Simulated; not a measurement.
# Cd4Tl3PtBi4, revPBE: a self-consistent calculation at fixed positions

Program: an electronic-structure code (development build), plane waves with its own PAW datasets. The cell is a crystal's, with a point defect. It was generated, and needn't be a real material.

## Input

Lengths are in Å, energies in eV and positions fractional. Keys for the starting density, mixing and convergence are left out.

```yaml
crystal:
  lattice:
    - [8.150118, 0.060675, 0.078339]
    - [0.036248, 4.892667, 0.038242]
    - [0.081568, 0.066652, 8.496396]
  atoms:
    - { symbol: Cd, position: [0.885207, 0.698368, 0.409011] }
    - { symbol: Cd, position: [0.661306, 0.312901, 0.915279] }
    - { symbol: Cd, position: [0.355691, 0.750425, 0.113753] }
    - { symbol: Cd, position: [0.168639, 0.178496, 0.590699] }
    - { symbol: Tl, position: [0.523791, 0.761409, 0.682616] }
    - { symbol: Tl, position: [0.979089, 0.314937, 0.178914] }
    - { symbol: Tl, position: [0.008111, 0.756229, 0.875786] }
    - { symbol: Pt, position: [0.524761, 0.166076, 0.342092] }
    - { symbol: Bi, position: [0.73682, 0.720244, 0.059873] }
    - { symbol: Bi, position: [0.794869, 0.323817, 0.595085] }
    - { symbol: Bi, position: [0.195901, 0.818516, 0.376745] }
    - { symbol: Bi, position: [0.282718, 0.253549, 0.913387] }
kpoints:
  mp_grid: { grid: [3, 4, 2], shift: [0.0, 0.5, 0.5] }
magnetization:
  spin_polarized: false
scf:
  occupations: { method: fermi_dirac, width: 0.1094 }
  lower_state_search: "off"
hamiltonian:
  pseudopotentials: { kind: paw }
  xc: revpbe
basis:
  ecutwfc: 420
```

## Result

- Free energy: -129562.9097 eV per cell, -10796.9091 eV per atom (its zero depends on the PAW datasets)
- Energy extrapolated to zero smearing: -129562.8050 eV per cell
- Valence electrons: 197
- k-points at the start of the run: 12
- Spin: not polarised

Electrons near each atom are the smooth valence density's integral over a sphere (radii in Å: Cd 1.40, Tl 1.40, Pt 1.40, Bi 1.40). The spheres may overlap, only waves up to 11 Å⁻¹ are summed, and the values aren't ionic charges.

| Atom | Electrons |
|---|---|
| Cd 1 | 18.94 |
| Cd 2 | 18.90 |
| Cd 3 | 18.76 |
| Cd 4 | 18.77 |
| Tl 5 | 11.21 |
| Tl 6 | 11.32 |
| Tl 7 | 11.33 |
| Pt 8 | 16.62 |
| Bi 9 | 13.08 |
| Bi 10 | 12.95 |
| Bi 11 | 13.06 |
| Bi 12 | 12.86 |

Long-wave Fourier components of the smooth valence density, as its integral over the cell times exp(-iG·r), in electrons:

| h k l | d, Å | Re | Im |
|---|---|---|---|
| 0 0 1 | 8.495 | 1.48 | -8.34 |
| 1 0 0 | 8.148 | 1.30 | 2.92 |
| 1 0 1 | 5.937 | -22.6 | 2.69 |
| 1 0 -1 | 5.825 | -14.8 | 4.13 |
| 0 1 0 | 4.892 | -2.61 | -0.02 |
| 0 1 1 | 4.268 | 9.41 | 2.50 |
| 0 0 2 | 4.247 | 22.8 | 8.98 |
| 1 1 0 | 4.221 | -5.57 | -16.7 |
| 0 1 -1 | 4.211 | -36.4 | 9.45 |
| 1 -1 0 | 4.167 | -9.59 | -32.0 |
| 2 0 0 | 4.074 | -14.2 | -0.64 |
| 1 1 1 | 3.816 | 22.6 | 6.83 |
| 1 0 2 | 3.796 | -3.44 | 8.61 |
| 1 -1 -1 | 3.746 | 0.24 | -10.2 |

This state isn't known to be the ground state.
